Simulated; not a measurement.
# Cs2Y2Zn2Te6, PBE: a self-consistent calculation at fixed positions

Program: an electronic-structure code (development build), plane waves with its own PAW datasets. The cell is strained, with displaced atoms. It was generated, and needn't be a real material.

## Input

Lengths are in Å, energies in eV and positions fractional. Keys for the starting density, mixing and convergence are left out.

```yaml
crystal:
  lattice:
    - [4.171184, 0.1868, 0.040493]
    - [1.729752, -8.457749, 0.048794]
    - [-0.10718, 0.039666, -11.611619]
  atoms:
    - { symbol: Cs, position: [0.775885, 0.534839, 0.758309] }
    - { symbol: Cs, position: [0.235348, 0.488249, 0.262546] }
    - { symbol: "Y", position: [0.990199, 0.030335, 0.013239] }
    - { symbol: "Y", position: [0.909727, 0.997898, 0.509851] }
    - { symbol: Zn, position: [0.473987, 0.070067, 0.772184] }
    - { symbol: Zn, position: [0.451396, 0.933819, 0.245322] }
    - { symbol: Te, position: [0.34923, 0.273082, 0.968344] }
    - { symbol: Te, position: [0.659889, 0.759351, 0.423886] }
    - { symbol: Te, position: [0.618018, 0.748492, 0.072026] }
    - { symbol: Te, position: [0.355837, 0.227778, 0.545533] }
    - { symbol: Te, position: [0.120426, 0.903745, 0.76103] }
    - { symbol: Te, position: [0.905075, 0.140048, 0.254367] }
kpoints:
  mp_grid: { grid: [5, 2, 2], shift: [0.0, 0.5, 0.0] }
magnetization:
  spin_polarized: false
scf:
  occupations: { method: fermi_dirac }
  lower_state_search: "off"
hamiltonian:
  pseudopotentials: { kind: paw }
  xc: pbe
basis:
  ecutwfc: 420
```

## Result

- Free energy: -67567.1671 eV per cell, -5630.5973 eV per atom (its zero depends on the PAW datasets)
- Energy extrapolated to zero smearing: -67567.1659 eV per cell
- Valence electrons: 160
- k-points at the start of the run: 10
- Spin: not polarised

Electrons near each atom are the smooth valence density's integral over a sphere (radii in Å: Cs 1.40, Y 1.40, Zn 1.40, Te 1.40). The spheres may overlap, only waves up to 11 Å⁻¹ are summed, and the values aren't ionic charges.

| Atom | Electrons |
|---|---|
| Cs 1 | 6.68 |
| Cs 2 | 6.71 |
| Y 3 | 8.83 |
| Y 4 | 8.99 |
| Zn 5 | 11.41 |
| Zn 6 | 11.26 |
| Te 7 | 14.21 |
| Te 8 | 14.31 |
| Te 9 | 14.17 |
| Te 10 | 14.23 |
| Te 11 | 14.38 |
| Te 12 | 14.23 |

Long-wave Fourier components of the smooth valence density, as its integral over the cell times exp(-iG·r), in electrons:

| h k l | d, Å | Re | Im |
|---|---|---|---|
| 0 0 1 | 11.610 | 2.85 | -6.85 |
| 0 1 0 | 8.527 | 47.2 | -3.60 |
| 0 1 -1 | 6.899 | -10.1 | -3.65 |
| 0 1 1 | 6.846 | 4.94 | 0.78 |
| 0 0 2 | 5.805 | -3.17 | 2.42 |
| 0 1 -2 | 4.816 | -8.58 | -5.68 |
| 0 1 2 | 4.781 | -12.0 | -7.25 |
| 0 2 0 | 4.263 | -9.25 | -3.43 |
| 1 0 0 | 4.124 | -15.6 | -2.73 |
| 0 2 -1 | 4.012 | 5.01 | -8.07 |
| 0 2 1 | 3.992 | -4.44 | 12.7 |
| 1 1 0 | 3.963 | -20.1 | -5.94 |
| 1 0 -1 | 3.907 | -18.2 | -7.72 |
| 0 0 3 | 3.870 | -3.10 | -6.86 |

This state isn't known to be the ground state.
